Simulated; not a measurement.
# Co4TaMoGa2, a composed functional: a self-consistent calculation at fixed positions

Program: an electronic-structure code (development build), plane waves with its own PAW datasets. The cell is a crystal's, with a point defect. It was generated, and needn't be a real material.

## Input

Lengths are in Å, energies in eV and positions fractional. Keys for the starting density, mixing and convergence are left out.

```yaml
crystal:
  lattice:
    - [-2.991565, 0.020165, 2.984548]
    - [2.942443, 0.0096, 2.935425]
    - [-0.010565, 5.870107, 0.029764]
  atoms:
    - { symbol: Co, position: [0.014223, 0.468346, 0.199932] }
    - { symbol: Co, position: [0.486809, 0.025898, 0.745523] }
    - { symbol: Co, position: [0.030189, 0.530282, 0.737753] }
    - { symbol: Co, position: [0.497073, 0.038471, 0.218731] }
    - { symbol: Ta, position: [0.031807, 0.004236, 0.536399] }
    - { symbol: Mo, position: [0.492873, 0.55598, 0.989486] }
    - { symbol: Ga, position: [0.024672, 0.003585, 0.958869] }
    - { symbol: Ga, position: [0.525195, 0.524894, 0.523435] }
kpoints:
  mp_grid: { grid: [4, 4, 3], shift: [0.5, 0.5, 0.5] }
magnetization:
  spin_polarized: false
scf:
  occupations: { method: fermi_dirac, width: 0.1288 }
  lower_state_search: "off"
hamiltonian:
  pseudopotentials: { kind: paw }
  xc: { exchange: { rpbe: 0.35, slater: 0.65 }, correlation: pbe }
basis:
  ecutwfc: 420
```

## Result

- Free energy: -42272.1445 eV per cell, -5284.0181 eV per atom (its zero depends on the PAW datasets)
- Energy extrapolated to zero smearing: -42271.8952 eV per cell
- Valence electrons: 121
- k-points at the start of the run: 24
- Spin: not polarised

Electrons near each atom are the smooth valence density's integral over a sphere (radii in Å: Co 1.39, Ta 1.40, Mo 1.40, Ga 1.40). The spheres may overlap, only waves up to 11 Å⁻¹ are summed, and the values aren't ionic charges.

| Atom | Electrons |
|---|---|
| Co 1 | 16.90 |
| Co 2 | 17.47 |
| Co 3 | 17.48 |
| Co 4 | 16.88 |
| Ta 5 | 11.56 |
| Mo 6 | 12.95 |
| Ga 7 | 12.81 |
| Ga 8 | 12.43 |

Long-wave Fourier components of the smooth valence density, as its integral over the cell times exp(-iG·r), in electrons:

| h k l | d, Å | Re | Im |
|---|---|---|---|
| 0 0 1 | 5.870 | 7.35 | 8.90 |
| 1 0 0 | 4.226 | -1.57 | -7.74 |
| 0 1 0 | 4.156 | -0.48 | -1.28 |
| 1 0 1 | 3.445 | 6.57 | 0.33 |
| 1 0 -1 | 3.414 | 1.01 | -4.49 |
| 0 1 1 | 3.400 | -3.82 | 1.99 |
| 0 1 -1 | 3.385 | 8.94 | -2.20 |
| 1 -1 0 | 2.967 | -17.5 | -2.12 |
| 1 1 0 | 2.960 | -17.9 | -1.11 |
| 0 0 2 | 2.935 | -16.9 | -14.9 |
| 1 1 1 | 2.653 | -6.32 | 4.81 |
| 1 -1 1 | 2.651 | -0.49 | 6.72 |
| 1 -1 -1 | 2.644 | -7.42 | -0.74 |
| 1 1 -1 | 2.632 | -0.74 | -4.54 |

This state isn't known to be the ground state.
